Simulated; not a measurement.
# Al8C3N4, r2SCAN: a self-consistent calculation at fixed positions

Program: an electronic-structure code (development build), plane waves with its own PAW datasets. The cell is strained, with displaced atoms. It was generated, and needn't be a real material.

## Input

Lengths are in Å, energies in eV and positions fractional. Keys for the starting density, mixing and convergence are left out.

```yaml
crystal:
  lattice:
    - [3.128694, 0.043051, -0.007924]
    - [-1.527064, 2.702233, 0.006903]
    - [-0.070163, -1.796415, 17.904651]
  atoms:
    - { symbol: Al, position: [0.696765, 0.415499, 0.053742] }
    - { symbol: Al, position: [0.23121, 0.449617, 0.682424] }
    - { symbol: C, position: [0.221467, 0.376727, 0.576192] }
    - { symbol: Al, position: [0.911645, 0.846737, 0.805159] }
    - { symbol: Al, position: [0.065695, 0.133217, 0.189314] }
    - { symbol: "N", position: [0.740034, 0.469341, 0.160671] }
    - { symbol: Al, position: [0.854039, 0.71707, 0.556849] }
    - { symbol: C, position: [0.831377, 0.667819, 0.426847] }
    - { symbol: Al, position: [0.274176, 0.594569, 0.940829] }
    - { symbol: "N", position: [0.300653, 0.558267, 0.836701] }
    - { symbol: Al, position: [0.101901, 0.279795, 0.444546] }
    - { symbol: "N", position: [0.08598, 0.177819, 0.298295] }
    - { symbol: C, position: [0.022726, 0.995157, 0.004557] }
    - { symbol: "N", position: [0.872331, 0.807534, 0.699188] }
    - { symbol: Al, position: [0.814755, 0.596944, 0.323753] }
kpoints:
  mp_grid: { grid: [7, 7, 1], shift: [0.5, 0.5, 0.5] }
magnetization:
  spin_polarized: false
scf:
  occupations: { method: fermi_dirac }
  lower_state_search: "off"
hamiltonian:
  pseudopotentials: { kind: paw }
  xc: r2scan
basis:
  ecutwfc: 500
```

## Result

- Free energy: -6626.4011 eV per cell, -441.7601 eV per atom (its zero depends on the PAW datasets)
- Energy extrapolated to zero smearing: -6626.3638 eV per cell
- Valence electrons: 56
- k-points at the start of the run: 25
- Spin: not polarised

Electrons near each atom are the smooth valence density's integral over a sphere (radii in Å: Al 1.40, C 1.06, N 1.02). The spheres may overlap, only waves up to 11 Å⁻¹ are summed, and the values aren't ionic charges.

| Atom | Electrons |
|---|---|
| Al 1 | 3.15 |
| Al 2 | 3.85 |
| C 3 | 4.34 |
| Al 4 | 3.50 |
| Al 5 | 3.42 |
| N 6 | 5.21 |
| Al 7 | 3.55 |
| C 8 | 4.41 |
| Al 9 | 2.87 |
| N 10 | 5.21 |
| Al 11 | 3.69 |
| N 12 | 5.25 |
| C 13 | 4.11 |
| N 14 | 5.29 |
| Al 15 | 3.87 |

Long-wave Fourier components of the smooth valence density, as its integral over the cell times exp(-iG·r), in electrons:

| h k l | d, Å | Re | Im |
|---|---|---|---|
| 0 0 1 | 17.906 | -1.47 | 0.15 |
| 0 0 2 | 8.953 | -2.99 | -0.42 |
| 0 0 3 | 5.969 | 1.06 | -0.56 |
| 0 0 4 | 4.477 | -0.55 | -0.31 |
| 0 0 5 | 3.581 | 2.60 | -0.57 |
| 0 0 6 | 2.984 | 6.87 | 0.27 |
| 1 0 0 | 2.741 | 8.95 | 0.41 |
| 1 0 -1 | 2.732 | -5.83 | 1.52 |
| 0 1 -1 | 2.719 | 6.82 | 0.44 |
| 0 1 0 | 2.710 | -4.98 | 1.30 |
| 1 0 1 | 2.688 | 2.01 | -2.04 |
| 1 -1 0 | 2.678 | 10.7 | 0.03 |
| 0 1 -2 | 2.667 | 2.20 | -0.70 |
| 1 -1 1 | 2.666 | -7.11 | -0.08 |

This state isn't known to be the ground state.
